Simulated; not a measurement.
# S2Br2Bi2, PBE: a self-consistent calculation at fixed positions

Program: an electronic-structure code (development build), plane waves with its own PAW datasets. The cell is a known structure type with other elements put in, then strained and with its atoms displaced. It was generated, and needn't be a real material.

## Input

Lengths are in Å, energies in eV and positions fractional. Keys for the starting density, mixing and convergence are left out.

```yaml
crystal:
  lattice:
    - [4.209966, 0.01941, 0.035491]
    - [0.01941, 4.227138, -0.05911]
    - [0.073207, -0.121927, 8.42019]
  atoms:
    - { symbol: S, position: [0.964582, 0.932957, 0.000916] }
    - { symbol: S, position: [0.533704, 0.484528, 0.020958] }
    - { symbol: Br, position: [0.922009, 0.467506, 0.660967] }
    - { symbol: Br, position: [0.498737, 0.984772, 0.363649] }
    - { symbol: Bi, position: [0.0445, 0.489842, 0.150329] }
    - { symbol: Bi, position: [0.560274, 0.022378, 0.815496] }
kpoints:
  mp_grid: { grid: [4, 4, 2], shift: [0.5, 0.0, 0.5] }
magnetization:
  spin_polarized: false
scf:
  occupations: { method: fermi_dirac }
  lower_state_search: "off"
hamiltonian:
  pseudopotentials: { kind: paw }
  xc: pbe
basis:
  ecutwfc: 420
```

## Result

- Free energy: -32162.7775 eV per cell, -5360.4629 eV per atom (its zero depends on the PAW datasets)
- Energy extrapolated to zero smearing: -32162.7740 eV per cell
- Valence electrons: 56
- k-points at the start of the run: 16
- Spin: not polarised

Electrons near each atom are the smooth valence density's integral over a sphere (radii in Å: S 1.32, Br 1.40, Bi 1.40). The spheres may overlap, only waves up to 11 Å⁻¹ are summed, and the values aren't ionic charges.

| Atom | Electrons |
|---|---|
| S 1 | 5.76 |
| S 2 | 5.76 |
| Br 3 | 6.06 |
| Br 4 | 6.01 |
| Bi 5 | 13.08 |
| Bi 6 | 12.80 |

Long-wave Fourier components of the smooth valence density, as its integral over the cell times exp(-iG·r), in electrons:

| h k l | d, Å | Re | Im |
|---|---|---|---|
| 0 0 1 | 8.417 | 16.6 | 1.16 |
| 0 1 0 | 4.226 | -0.31 | -1.37 |
| 1 0 0 | 4.209 | -0.28 | 4.73 |
| 0 0 2 | 4.208 | -5.00 | -2.76 |
| 0 1 -1 | 3.821 | -4.32 | -10.2 |
| 1 0 1 | 3.791 | -4.27 | -8.74 |
| 1 0 -1 | 3.739 | 9.44 | 9.53 |
| 0 1 1 | 3.734 | -0.99 | 10.9 |
| 0 1 -2 | 3.025 | -1.50 | -17.4 |
| 1 0 2 | 3.002 | -0.82 | -17.7 |
| 1 1 0 | 2.997 | -14.7 | 4.69 |
| 1 -1 0 | 2.968 | -15.2 | 2.56 |
| 1 0 -2 | 2.951 | 4.61 | 15.8 |
| 0 1 2 | 2.940 | -2.62 | 20.5 |

This state isn't known to be the ground state.
